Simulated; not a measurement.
# PBO4, r2SCAN: a self-consistent calculation at fixed positions

Program: an electronic-structure code (development build), plane waves with its own PAW datasets. The cell is strained, with displaced atoms. It was generated, and needn't be a real material.

## Input

Lengths are in Å, energies in eV and positions fractional. Keys for the starting density, mixing and convergence are left out.

```yaml
crystal:
  lattice:
    - [0.015711, 4.256318, -0.032927]
    - [4.319155, 0.015711, -0.026237]
    - [2.187541, 2.16125, -3.342809]
  atoms:
    - { symbol: P, position: [0.000795, 0.009709, 0.000486] }
    - { symbol: B, position: [0.788506, 0.253786, 0.45262] }
    - { symbol: O, position: [0.404593, 0.273894, 0.713695] }
    - { symbol: O, position: [0.70086, 0.14506, 0.273577] }
    - { symbol: O, position: [0.873109, 0.975655, 0.760777] }
    - { symbol: O, position: [0.012406, 0.615459, 0.242833] }
kpoints:
  mp_grid: { grid: [5, 5, 5], shift: [0.5, 0.5, 0.5] }
magnetization:
  spin_polarized: false
scf:
  occupations: { method: fermi_dirac, width: 0.0139 }
  lower_state_search: "off"
hamiltonian:
  pseudopotentials: { kind: paw }
  xc: r2scan
basis:
  ecutwfc: 500
```

## Result

- Free energy: -3193.1778 eV per cell, -532.1963 eV per atom (its zero depends on the PAW datasets)
- Energy extrapolated to zero smearing: -3193.1778 eV per cell
- Valence electrons: 32
- k-points at the start of the run: 63
- Spin: not polarised

Electrons near each atom are the smooth valence density's integral over a sphere (radii in Å: P 1.39, B 1.15, O 0.95). The spheres may overlap, only waves up to 11 Å⁻¹ are summed, and the values aren't ionic charges.

| Atom | Electrons |
|---|---|
| P 1 | 9.52 |
| B 2 | 5.58 |
| O 3 | 6.05 |
| O 4 | 6.10 |
| O 5 | 6.07 |
| O 6 | 6.13 |

Long-wave Fourier components of the smooth valence density, as its integral over the cell times exp(-iG·r), in electrons:

| h k l | d, Å | Re | Im |
|---|---|---|---|
| 0 1 1 | 3.638 | 5.02 | 8.06 |
| 1 0 1 | 3.606 | 7.19 | -5.22 |
| 0 1 0 | 3.598 | 5.43 | -6.25 |
| 1 0 0 | 3.556 | 5.08 | 6.33 |
| 0 0 1 | 3.313 | -0.64 | -0.36 |
| 1 1 1 | 3.042 | -0.22 | 0.11 |
| 1 -1 0 | 3.021 | -0.74 | -1.48 |
| 1 1 2 | 2.263 | 1.40 | -9.23 |
| 1 -1 1 | 2.235 | 0.71 | 11.9 |
| 1 -1 -1 | 2.229 | 1.67 | -11.2 |
| 1 1 0 | 2.219 | 1.24 | 11.3 |
| 0 2 1 | 2.159 | -6.46 | 0.81 |
| 2 0 1 | 2.128 | -7.39 | 0.21 |
| 0 1 2 | 1.976 | -2.02 | 3.62 |

This state isn't known to be the ground state.
